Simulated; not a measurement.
# Ag4P4Eu4, PBE: a self-consistent calculation at fixed positions

Program: an electronic-structure code (development build), plane waves with its own PAW datasets. The cell is a crystal's, with a point defect. It was generated, and needn't be a real material.

## Input

Lengths are in Å, energies in eV and positions fractional. Keys for the starting density, mixing and convergence are left out.

```yaml
crystal:
  lattice:
    - [6.708785, 3.869452, -0.012393]
    - [-2.241785, 3.879019, 0.012617]
    - [2.210575, 3.887707, 8.196142]
  atoms:
    - { symbol: Ag, position: [0.302251, 0.616969, 0.754405] }
    - { symbol: Ag, position: [0.786646, 0.130422, 0.760266] }
    - { symbol: Ag, position: [0.218759, 0.853912, 0.26001] }
    - { symbol: P, position: [0.712191, 0.38997, 0.241652] }
    - { symbol: P, position: [0.018458, 0.376147, 0.248999] }
    - { symbol: P, position: [0.546797, 0.868226, 0.241361] }
    - { symbol: Ag, position: [0.464165, 0.117375, 0.751333] }
    - { symbol: P, position: [0.955582, 0.602041, 0.761658] }
    - { symbol: Eu, position: [0.998068, 0.990656, 0.003021] }
    - { symbol: Eu, position: [0.500403, 0.478613, 0.000903] }
    - { symbol: Eu, position: [0.258084, 0.263749, 0.483195] }
    - { symbol: Eu, position: [0.756041, 0.749775, 0.493006] }
kpoints:
  mp_grid: { grid: [3, 4, 3], shift: [0.0, 0.0, 0.5] }
magnetization:
  spin_polarized: false
scf:
  occupations: { method: fermi_dirac }
  lower_state_search: "off"
hamiltonian:
  pseudopotentials: { kind: paw }
  xc: pbe
basis:
  ecutwfc: 420
```

## Result

- Free energy: -68430.6700 eV per cell, -5702.5558 eV per atom (its zero depends on the PAW datasets)
- Energy extrapolated to zero smearing: -68428.8912 eV per cell
- Valence electrons: 164
- k-points at the start of the run: 19
- Spin: not polarised

Electrons near each atom are the smooth valence density's integral over a sphere (radii in Å: Ag 1.40, P 1.39, Eu 1.40). The spheres may overlap, only waves up to 11 Å⁻¹ are summed, and the values aren't ionic charges.

| Atom | Electrons |
|---|---|
| Ag 1 | 18.20 |
| Ag 2 | 18.20 |
| Ag 3 | 18.15 |
| P 4 | 4.40 |
| P 5 | 4.40 |
| P 6 | 4.43 |
| Ag 7 | 18.26 |
| P 8 | 4.39 |
| Eu 9 | 14.66 |
| Eu 10 | 14.67 |
| Eu 11 | 14.66 |
| Eu 12 | 14.66 |

Long-wave Fourier components of the smooth valence density, as the integral over the cell of the density times exp(-iG·r), in electrons:

| h k l | d, Å | Re | Im |
|---|---|---|---|
| 0 0 1 | 8.196 | 1.61 | 24.4 |
| 1 0 0 | 7.011 | -12.3 | -14.4 |
| 1 0 1 | 6.994 | -10.9 | -15.2 |
| 1 0 -1 | 4.471 | 10.2 | 18.1 |
| 1 0 2 | 4.458 | 13.8 | 15.0 |
| 0 1 1 | 4.328 | 19.8 | -1.13 |
| 0 1 0 | 4.316 | 13.8 | 0.07 |
| 0 0 2 | 4.098 | -23.8 | 7.73 |
| 1 -1 0 | 3.880 | 8.51 | 0.41 |
| 1 1 1 | 3.877 | 12.6 | 2.17 |
| 2 0 1 | 3.872 | 14.2 | 2.46 |
| 1 -1 -1 | 3.515 | 19.2 | 11.4 |
| 1 1 2 | 3.509 | -21.2 | -7.54 |
| 2 0 0 | 3.506 | -19.5 | 15.9 |

This state isn't known to be the ground state. Spin polarisation was switched off, and a magnetic state may lie much lower.
